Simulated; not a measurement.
# Lu2Si2O7, r2SCAN: a self-consistent calculation at fixed positions

Program: an electronic-structure code (development build), plane waves with its own PAW datasets. The cell is strained, with displaced atoms. It was generated, and needn't be a real material.

## Input

Lengths are in Å, energies in eV and positions fractional. Keys for the starting density, mixing and convergence are left out.

```yaml
crystal:
  lattice:
    - [3.370458, 4.360651, 0.003748]
    - [3.390623, -4.376084, -0.008633]
    - [0.981927, -0.008692, -4.547384]
  atoms:
    - { symbol: Lu, position: [0.315711, 0.715411, 0.994096] }
    - { symbol: Lu, position: [0.674474, 0.310693, 0.018198] }
    - { symbol: Si, position: [0.21946, 0.237992, 0.598023] }
    - { symbol: Si, position: [0.789088, 0.797792, 0.402848] }
    - { symbol: O, position: [0.00519, 0.008478, 0.483191] }
    - { symbol: O, position: [0.380851, 0.388567, 0.284106] }
    - { symbol: O, position: [0.614454, 0.61477, 0.721759] }
    - { symbol: O, position: [0.390632, 0.081597, 0.789359] }
    - { symbol: O, position: [0.942314, 0.642683, 0.195733] }
    - { symbol: O, position: [0.612659, 0.920261, 0.211219] }
    - { symbol: O, position: [0.104111, 0.385042, 0.754526] }
kpoints:
  mp_grid: { grid: [4, 4, 4], shift: [0.0, 0.0, 0.0] }
magnetization:
  spin_polarized: false
scf:
  occupations: { method: tetrahedron }
  lower_state_search: "off"
hamiltonian:
  pseudopotentials: { kind: paw }
  xc: r2scan
basis:
  ecutwfc: 500
```

## Result

- Free energy: -34763.5465 eV per cell, -3160.3224 eV per atom (its zero depends on the PAW datasets)
- Valence electrons: 100
- k-points at the start of the run: 36
- Spin: not polarised

Electrons near each atom are the smooth valence density's integral over a sphere (radii in Å: Lu 1.40, Si 1.40, O 0.95). The spheres may overlap, only waves up to 11 Å⁻¹ are summed, and the values aren't ionic charges.

| Atom | Electrons |
|---|---|
| Lu 1 | 23.27 |
| Lu 2 | 23.11 |
| Si 3 | 8.21 |
| Si 4 | 7.16 |
| O 5 | 6.02 |
| O 6 | 5.97 |
| O 7 | 5.90 |
| O 8 | 5.92 |
| O 9 | 5.91 |
| O 10 | 5.95 |
| O 11 | 6.08 |

Long-wave Fourier components of the smooth valence density, as the integral over the cell of the density times exp(-iG·r), in electrons:

| h k l | d, Å | Re | Im |
|---|---|---|---|
| 0 1 0 | 5.280 | -12.6 | 1.37 |
| 1 0 0 | 5.260 | -19.0 | -2.29 |
| 0 0 1 | 4.547 | 34.9 | -1.77 |
| 1 -1 0 | 4.368 | -16.3 | -2.44 |
| 0 1 1 | 3.780 | -9.87 | 1.82 |
| 1 0 1 | 3.765 | -12.0 | -0.26 |
| 1 1 0 | 3.304 | 21.0 | 0.38 |
| 1 0 -1 | 3.187 | -26.8 | 0.66 |
| 0 1 -1 | 3.187 | -16.8 | 3.32 |
| 1 -1 -1 | 3.155 | -33.2 | -5.32 |
| 1 -1 1 | 3.146 | -37.3 | -3.79 |
| 1 1 1 | 2.991 | 40.6 | -3.71 |
| 1 -2 0 | 2.669 | 21.7 | 5.35 |
| 2 -1 0 | 2.661 | 27.2 | 3.59 |

This state isn't known to be the ground state.
